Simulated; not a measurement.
# Na4O8As4, PBE: a self-consistent calculation at fixed positions

Program: an electronic-structure code (development build), plane waves with its own PAW datasets. The cell is a known structure type with other elements put in, then strained and with its atoms displaced. It was generated, and needn't be a real material.

## Input

Lengths are in Å, energies in eV and positions fractional. Keys for the starting density, mixing and convergence are left out.

```yaml
crystal:
  lattice:
    - [5.575097, 0.001803, 0.006008]
    - [0.002363, 7.313334, 0.002312]
    - [0.005789, 0.0017, 5.370186]
  atoms:
    - { symbol: Na, position: [0.580742, 0.880578, 0.020178] }
    - { symbol: Na, position: [0.427067, 0.118989, 0.49328] }
    - { symbol: Na, position: [0.954182, 0.375172, 0.509169] }
    - { symbol: Na, position: [0.082493, 0.632238, 0.996952] }
    - { symbol: O, position: [0.383076, 0.171029, 0.078328] }
    - { symbol: O, position: [0.630592, 0.826633, 0.5706] }
    - { symbol: O, position: [0.107041, 0.667658, 0.580838] }
    - { symbol: O, position: [0.888985, 0.331792, 0.064092] }
    - { symbol: O, position: [0.974619, 0.915722, 0.163011] }
    - { symbol: O, position: [0.041776, 0.100328, 0.667362] }
    - { symbol: O, position: [0.533276, 0.411204, 0.634926] }
    - { symbol: O, position: [0.457132, 0.594251, 0.159278] }
    - { symbol: As, position: [0.068364, 0.116236, 0.986549] }
    - { symbol: As, position: [0.936289, 0.873401, 0.484019] }
    - { symbol: As, position: [0.433649, 0.628073, 0.520756] }
    - { symbol: As, position: [0.563412, 0.363513, 0.996927] }
kpoints:
  mp_grid: { grid: [3, 3, 4], shift: [0.5, 0.5, 0.5] }
magnetization:
  spin_polarized: false
scf:
  occupations: { method: fermi_dirac }
  lower_state_search: "off"
hamiltonian:
  pseudopotentials: { kind: paw }
  xc: pbe
basis:
  ecutwfc: 420
```

## Result

- Free energy: -29902.4595 eV per cell, -1868.9037 eV per atom (its zero depends on the PAW datasets)
- Energy extrapolated to zero smearing: -29902.4392 eV per cell
- Valence electrons: 144
- k-points at the start of the run: 18
- Spin: not polarised

Electrons near each atom are the smooth valence density's integral over a sphere (radii in Å: Na 1.40, O 0.95, As 1.40). The spheres may overlap, only waves up to 11 Å⁻¹ are summed, and the values aren't ionic charges.

| Atom | Electrons |
|---|---|
| Na 1 | 8.38 |
| Na 2 | 8.41 |
| Na 3 | 8.40 |
| Na 4 | 8.44 |
| O 5 | 5.81 |
| O 6 | 5.80 |
| O 7 | 5.78 |
| O 8 | 5.73 |
| O 9 | 5.85 |
| O 10 | 5.81 |
| O 11 | 5.76 |
| O 12 | 5.67 |
| As 13 | 15.49 |
| As 14 | 15.34 |
| As 15 | 15.18 |
| As 16 | 14.93 |

Long-wave Fourier components of the smooth valence density, as the integral over the cell of the density times exp(-iG·r), in electrons:

| h k l | d, Å | Re | Im |
|---|---|---|---|
| 0 1 0 | 7.313 | 1.62 | 0.17 |
| 1 0 0 | 5.575 | 1.15 | -2.38 |
| 0 0 1 | 5.370 | -0.35 | 0.86 |
| 1 1 0 | 4.435 | 20.5 | 1.73 |
| 1 -1 0 | 4.432 | 21.9 | 0.32 |
| 0 1 1 | 4.330 | 4.34 | -25.9 |
| 0 1 -1 | 4.327 | -0.73 | -20.1 |
| 1 0 1 | 3.872 | 1.09 | 0.93 |
| 1 0 -1 | 3.864 | -1.19 | -1.02 |
| 0 2 0 | 3.657 | -3.28 | -0.68 |
| 1 1 1 | 3.423 | 4.95 | -4.54 |
| 1 -1 1 | 3.421 | -2.70 | -7.80 |
| 1 -1 -1 | 3.416 | 0.11 | -7.95 |
| 1 1 -1 | 3.416 | -0.68 | -7.63 |

This state isn't known to be the ground state.
